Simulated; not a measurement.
# K2Br8Gd2, PBE: a self-consistent calculation at fixed positions

Program: an electronic-structure code (development build), plane waves with its own PAW datasets. The cell is a known structure type with other elements put in, then strained and with its atoms displaced. It was generated, and needn't be a real material.

## Input

Lengths are in Å, energies in eV and positions fractional. Keys for the starting density, mixing and convergence are left out.

```yaml
crystal:
  lattice:
    - [-0.023918, 7.173756, -0.00766]
    - [7.126233, -0.023918, 0.003539]
    - [3.547554, 3.58272, -7.304172]
  atoms:
    - { symbol: K, position: [0.369889, 0.111505, 0.75534] }
    - { symbol: K, position: [0.614827, 0.878993, 0.253111] }
    - { symbol: Br, position: [0.870369, 0.668641, 0.078452] }
    - { symbol: Br, position: [0.182705, 0.044669, 0.575921] }
    - { symbol: Br, position: [0.526903, 0.220392, 0.093919] }
    - { symbol: Br, position: [0.730799, 0.377288, 0.601072] }
    - { symbol: Br, position: [0.126794, 0.315174, 0.917252] }
    - { symbol: Br, position: [0.83141, 0.971458, 0.406572] }
    - { symbol: Br, position: [0.448152, 0.751306, 0.926395] }
    - { symbol: Br, position: [0.242304, 0.621251, 0.4177] }
    - { symbol: Gd, position: [0.879585, 0.622614, 0.737562] }
    - { symbol: Gd, position: [0.120963, 0.379125, 0.240806] }
kpoints:
  mp_grid: { grid: [3, 3, 3], shift: [0.5, 0.5, 0.0] }
magnetization:
  spin_polarized: false
scf:
  occupations: { method: fermi_dirac }
  lower_state_search: "off"
hamiltonian:
  pseudopotentials: { kind: paw }
  xc: pbe
basis:
  ecutwfc: 420
```

## Result

- Free energy: -44008.1548 eV per cell, -3667.3462 eV per atom (its zero depends on the PAW datasets)
- Energy extrapolated to zero smearing: -44007.2678 eV per cell
- Valence electrons: 110
- k-points at the start of the run: 14
- Spin: not polarised

Electrons near each atom are the smooth valence density's integral over a sphere (radii in Å: K 1.40, Br 1.40, Gd 1.40). The spheres may overlap, only waves up to 11 Å⁻¹ are summed, and the values aren't ionic charges.

| Atom | Electrons |
|---|---|
| K 1 | 8.13 |
| K 2 | 8.12 |
| Br 3 | 6.10 |
| Br 4 | 6.11 |
| Br 5 | 6.13 |
| Br 6 | 6.12 |
| Br 7 | 6.12 |
| Br 8 | 6.12 |
| Br 9 | 6.13 |
| Br 10 | 6.12 |
| Gd 11 | 15.59 |
| Gd 12 | 15.59 |

Long-wave Fourier components of the smooth valence density, as its integral over the cell times exp(-iG·r), in electrons:

| h k l | d, Å | Re | Im |
|---|---|---|---|
| 0 0 1 | 7.302 | 0.30 | -0.53 |
| 1 0 1 | 6.444 | -13.2 | -1.20 |
| 1 0 0 | 6.433 | 13.0 | -1.68 |
| 0 1 0 | 6.407 | -11.9 | -0.35 |
| 0 1 1 | 6.402 | -12.0 | -2.05 |
| 1 -1 0 | 5.073 | -2.57 | -0.68 |
| 1 1 1 | 5.039 | 0.58 | 0.02 |
| 1 -1 1 | 4.170 | 37.4 | 2.40 |
| 1 -1 -1 | 4.162 | -37.2 | 1.43 |
| 1 1 2 | 4.149 | 34.8 | 3.79 |
| 1 1 0 | 4.146 | -37.2 | -0.72 |
| 1 0 2 | 4.032 | 0.37 | -2.66 |
| 1 0 -1 | 4.024 | 0.03 | -1.65 |
| 0 1 -1 | 4.021 | 0.98 | -0.27 |

This state isn't known to be the ground state.
